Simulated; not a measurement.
# S16Cd4Al8, r2SCAN: a self-consistent calculation at fixed positions

Program: an electronic-structure code (development build), plane waves with its own PAW datasets. The cell is strained, with displaced atoms. It was generated, and needn't be a real material.

## Input

Lengths are in Å, energies in eV and positions fractional. Keys for the starting density, mixing and convergence are left out.

```yaml
crystal:
  lattice:
    - [2.848406, 2.810704, 5.329866]
    - [8.585571, -2.870332, -5.319474]
    - [2.808954, 8.347991, -5.263242]
  atoms:
    - { symbol: S, position: [0.351608, 0.034152, 0.041403] }
    - { symbol: S, position: [0.843225, 0.528194, 0.057878] }
    - { symbol: S, position: [0.096637, 0.282541, 0.562111] }
    - { symbol: S, position: [0.601661, 0.779113, 0.548022] }
    - { symbol: S, position: [0.644639, 0.466173, 0.445653] }
    - { symbol: S, position: [0.132394, 0.951606, 0.451682] }
    - { symbol: S, position: [0.902939, 0.200891, 0.940928] }
    - { symbol: S, position: [0.369194, 0.699237, 0.944538] }
    - { symbol: S, position: [0.468883, 0.399034, 0.814302] }
    - { symbol: S, position: [0.975933, 0.897817, 0.817472] }
    - { symbol: S, position: [0.715232, 0.137239, 0.314786] }
    - { symbol: S, position: [0.219183, 0.639493, 0.313367] }
    - { symbol: S, position: [0.53493, 0.113739, 0.694292] }
    - { symbol: S, position: [0.049044, 0.594515, 0.680054] }
    - { symbol: S, position: [0.302493, 0.353996, 0.190753] }
    - { symbol: S, position: [0.781098, 0.842506, 0.176965] }
    - { symbol: Cd, position: [0.390935, 0.141834, 0.230796] }
    - { symbol: Cd, position: [0.86192, 0.621659, 0.252646] }
    - { symbol: Cd, position: [0.115542, 0.35877, 0.748646] }
    - { symbol: Cd, position: [0.608915, 0.874089, 0.748752] }
    - { symbol: Al, position: [0.184827, 0.063814, 0.616646] }
    - { symbol: Al, position: [0.694798, 0.565695, 0.62676] }
    - { symbol: Al, position: [0.956824, 0.314092, 0.123253] }
    - { symbol: Al, position: [0.422047, 0.818039, 0.127136] }
    - { symbol: Al, position: [0.021833, 0.99566, 0.992275] }
    - { symbol: Al, position: [0.499497, 0.492793, 0.000298] }
    - { symbol: Al, position: [0.728568, 0.248615, 0.498324] }
    - { symbol: Al, position: [0.250461, 0.752296, 0.484171] }
kpoints:
  mp_grid: { grid: [3, 2, 2], shift: [0.5, 0.5, 0.5] }
magnetization:
  spin_polarized: false
scf:
  occupations: { method: fermi_dirac }
  lower_state_search: "off"
hamiltonian:
  pseudopotentials: { kind: paw }
  xc: r2scan
basis:
  ecutwfc: 500
```

## Result

- Free energy: -51916.3713 eV per cell, -1854.1561 eV per atom (its zero depends on the PAW datasets)
- Energy extrapolated to zero smearing: -51916.3713 eV per cell
- Valence electrons: 200
- k-points at the start of the run: 6
- Spin: not polarised

Electrons near each atom are the smooth valence density's integral over a sphere (radii in Å: S 1.32, Cd 1.40, Al 1.40). The spheres may overlap, only waves up to 11 Å⁻¹ are summed, and the values aren't ionic charges.

| Atom | Electrons |
|---|---|
| S 1 | 5.42 |
| S 2 | 5.37 |
| S 3 | 5.44 |
| S 4 | 5.35 |
| S 5 | 5.41 |
| S 6 | 5.36 |
| S 7 | 5.38 |
| S 8 | 5.29 |
| S 9 | 5.37 |
| S 10 | 5.35 |
| S 11 | 5.33 |
| S 12 | 5.36 |
| S 13 | 5.33 |
| S 14 | 5.35 |
| S 15 | 5.45 |
| S 16 | 5.38 |
| Cd 17 | 18.88 |
| Cd 18 | 18.91 |
| Cd 19 | 18.99 |
| Cd 20 | 18.71 |
| Al 21 | 1.96 |
| Al 22 | 1.98 |
| Al 23 | 1.83 |
| Al 24 | 1.92 |
| Al 25 | 2.18 |
| Al 26 | 2.11 |
| Al 27 | 1.97 |
| Al 28 | 2.06 |

Long-wave Fourier components of the smooth valence density, as its integral over the cell times exp(-iG·r), in electrons:

| h k l | d, Å | Re | Im |
|---|---|---|---|
| 0 1 0 | 9.949 | -1.38 | -2.74 |
| 0 0 1 | 9.855 | 1.90 | 0.81 |
| 0 1 1 | 8.218 | 3.63 | 1.47 |
| 1 0 0 | 6.534 | -2.73 | 0.41 |
| 0 1 -1 | 6.202 | 1.07 | -5.89 |
| 1 -1 0 | 6.014 | 1.12 | -0.68 |
| 1 0 1 | 5.714 | 2.16 | 0.26 |
| 1 -1 -1 | 5.312 | 64.6 | -0.31 |
| 1 0 -1 | 5.212 | -5.83 | -4.96 |
| 1 1 0 | 5.038 | -58.7 | -2.77 |
| 0 2 1 | 5.030 | -59.6 | -0.46 |
| 0 1 2 | 4.994 | -2.06 | 2.26 |
| 0 2 0 | 4.974 | -5.46 | -1.04 |
| 1 -1 1 | 4.972 | -59.7 | 0.09 |

This state isn't known to be the ground state.
